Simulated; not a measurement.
# LuS2Rb, r2SCAN: a self-consistent calculation at fixed positions

Program: an electronic-structure code (development build), plane waves with its own PAW datasets. The cell matches entry 4030790 of the Crystallography Open Database, at 1.014 times its volume per atom.

## Input

Lengths are in Å, energies in eV and positions fractional. Keys for the starting density, mixing and convergence are left out.

```yaml
crystal:
  lattice:
    - [2.004524, 3.47193, 0.0]
    - [-2.004524, 3.47193, 0.0]
    - [0.0, -2.31462, 7.647096]
  atoms:
    - { symbol: Lu, position: [0.5, 0.5, 0.5] }
    - { symbol: S, position: [0.2303, 0.2303, 0.6909] }
    - { symbol: S, position: [0.7697, 0.7697, 0.3091] }
    - { symbol: Rb, position: [0.0, 0.0, 0.0] }
kpoints:
  mp_grid: { grid: [5, 5, 3], shift: [0.5, 0.5, 0.0] }
magnetization:
  spin_polarized: false
scf:
  occupations: { method: gaussian, width: 0.1309 }
  lower_state_search: "off"
hamiltonian:
  pseudopotentials: { kind: paw }
  xc: r2scan
basis:
  ecutwfc: 500
```

## Result

- Free energy: -19841.7600 eV per cell, -4960.4400 eV per atom (its zero depends on the PAW datasets)
- Energy extrapolated to zero smearing: -19841.7600 eV per cell
- Valence electrons: 46
- k-points at the start of the run: 24
- Spin: not polarised

Electrons near each atom are the smooth valence density's integral over a sphere (radii in Å: Lu 1.40, S 1.32, Rb 1.40). The spheres may overlap, only waves up to 11 Å⁻¹ are summed, and the values aren't ionic charges.

| Atom | Electrons |
|---|---|
| Lu 1 | 22.75 |
| S 2 | 5.42 |
| S 3 | 5.42 |
| Rb 4 | 7.49 |

Long-wave Fourier components of the smooth valence density, as its integral over the cell times exp(-iG·r), in electrons:

| h k l | d, Å | Re | Im |
|---|---|---|---|
| 0 0 1 | 7.647 | -19.4 | 0.00 |
| 0 0 2 | 3.824 | 19.0 | 0.00 |
| 1 1 -1 | 3.433 | -12.7 | 0.00 |
| 0 1 0 | 3.433 | -12.7 | 0.00 |
| 1 0 0 | 3.433 | -12.7 | 0.00 |
| 1 1 0 | 3.323 | 16.7 | 0.00 |
| 0 1 -1 | 3.323 | 16.7 | 0.00 |
| 1 0 -1 | 3.323 | 16.7 | 0.00 |
| 0 1 1 | 2.970 | 25.9 | 0.00 |
| 1 0 1 | 2.970 | 25.9 | 0.00 |
| 1 1 -2 | 2.970 | 25.9 | 0.00 |
| 0 1 -2 | 2.769 | -9.95 | 0.00 |
| 1 0 -2 | 2.769 | -9.95 | 0.00 |
| 1 1 1 | 2.769 | -9.95 | 0.00 |

This state isn't known to be the ground state.
